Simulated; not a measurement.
# Y4Mo2Si4Sb2, PBE: a self-consistent calculation at fixed positions

Program: an electronic-structure code (development build), plane waves with its own PAW datasets. The cell is a known structure type with other elements put in, at an estimated volume. It was generated, and needn't be a real material.

## Input

Lengths are in Å, energies in eV and positions fractional. Keys for the starting density, mixing and convergence are left out.

```yaml
crystal:
  lattice:
    - [7.481288, 0.0, 0.0]
    - [0.0, 7.481288, 0.0]
    - [0.0, 0.0, 4.515352]
  atoms:
    - { symbol: "Y", position: [0.17653, 0.67653, 0.5] }
    - { symbol: "Y", position: [0.32347, 0.17653, 0.5] }
    - { symbol: "Y", position: [0.82347, 0.32347, 0.5] }
    - { symbol: "Y", position: [0.67653, 0.82347, 0.5] }
    - { symbol: Mo, position: [0.0, 0.0, 0.0] }
    - { symbol: Mo, position: [0.5, 0.5, 0.0] }
    - { symbol: Si, position: [0.62546, 0.12546, 0.0] }
    - { symbol: Si, position: [0.87454, 0.62546, 0.0] }
    - { symbol: Si, position: [0.37454, 0.87454, 0.0] }
    - { symbol: Si, position: [0.12546, 0.37454, 0.0] }
    - { symbol: Sb, position: [0.0, 0.0, 0.5] }
    - { symbol: Sb, position: [0.5, 0.5, 0.5] }
kpoints:
  mp_grid: { grid: [3, 3, 4], shift: [0.5, 0.5, 0.5] }
magnetization:
  spin_polarized: false
scf:
  occupations: { method: fermi_dirac }
  lower_state_search: "off"
hamiltonian:
  pseudopotentials: { kind: paw }
  xc: pbe
basis:
  ecutwfc: 420
```

## Result

- Free energy: -40817.4291 eV per cell, -3401.4524 eV per atom (its zero depends on the PAW datasets)
- Energy extrapolated to zero smearing: -40817.3935 eV per cell
- Valence electrons: 118
- k-points at the start of the run: 6
- Spin: not polarised

Electrons near each atom are the smooth valence density's integral over a sphere (radii in Å: Y 1.40, Mo 1.40, Si 1.40, Sb 1.40). The spheres may overlap, only waves up to 11 Å⁻¹ are summed, and the values aren't ionic charges.

| Atom | Electrons |
|---|---|
| Y 1 | 8.99 |
| Y 2 | 8.99 |
| Y 3 | 8.99 |
| Y 4 | 8.99 |
| Mo 5 | 13.07 |
| Mo 6 | 13.07 |
| Si 7 | 3.11 |
| Si 8 | 3.11 |
| Si 9 | 3.11 |
| Si 10 | 3.11 |
| Sb 11 | 14.15 |
| Sb 12 | 14.15 |

Long-wave Fourier components of the smooth valence density, as its integral over the cell times exp(-iG·r), in electrons:

| h k l | d, Å | Re | Im |
|---|---|---|---|
| 1 1 0 | 5.290 | 35.6 | 0.00 |
| 1 -1 0 | 5.290 | 35.6 | 0.00 |
| 0 0 1 | 4.515 | -23.0 | 0.00 |
| 0 2 0 | 3.741 | 23.9 | 0.00 |
| 2 0 0 | 3.741 | 23.9 | 0.00 |
| 1 1 1 | 3.434 | -0.29 | 0.00 |
| 1 1 -1 | 3.434 | -0.29 | 0.00 |
| 1 -1 1 | 3.434 | -0.29 | 0.00 |
| 1 -1 -1 | 3.434 | -0.29 | 0.00 |
| 1 2 0 | 3.346 | -12.8 | 0.00 |
| 1 -2 0 | 3.346 | 12.8 | 0.00 |
| 2 1 0 | 3.346 | 12.8 | 0.00 |
| 2 -1 0 | 3.346 | -12.8 | 0.00 |
| 0 2 1 | 2.881 | 9.55 | 0.00 |

This state isn't known to be the ground state.
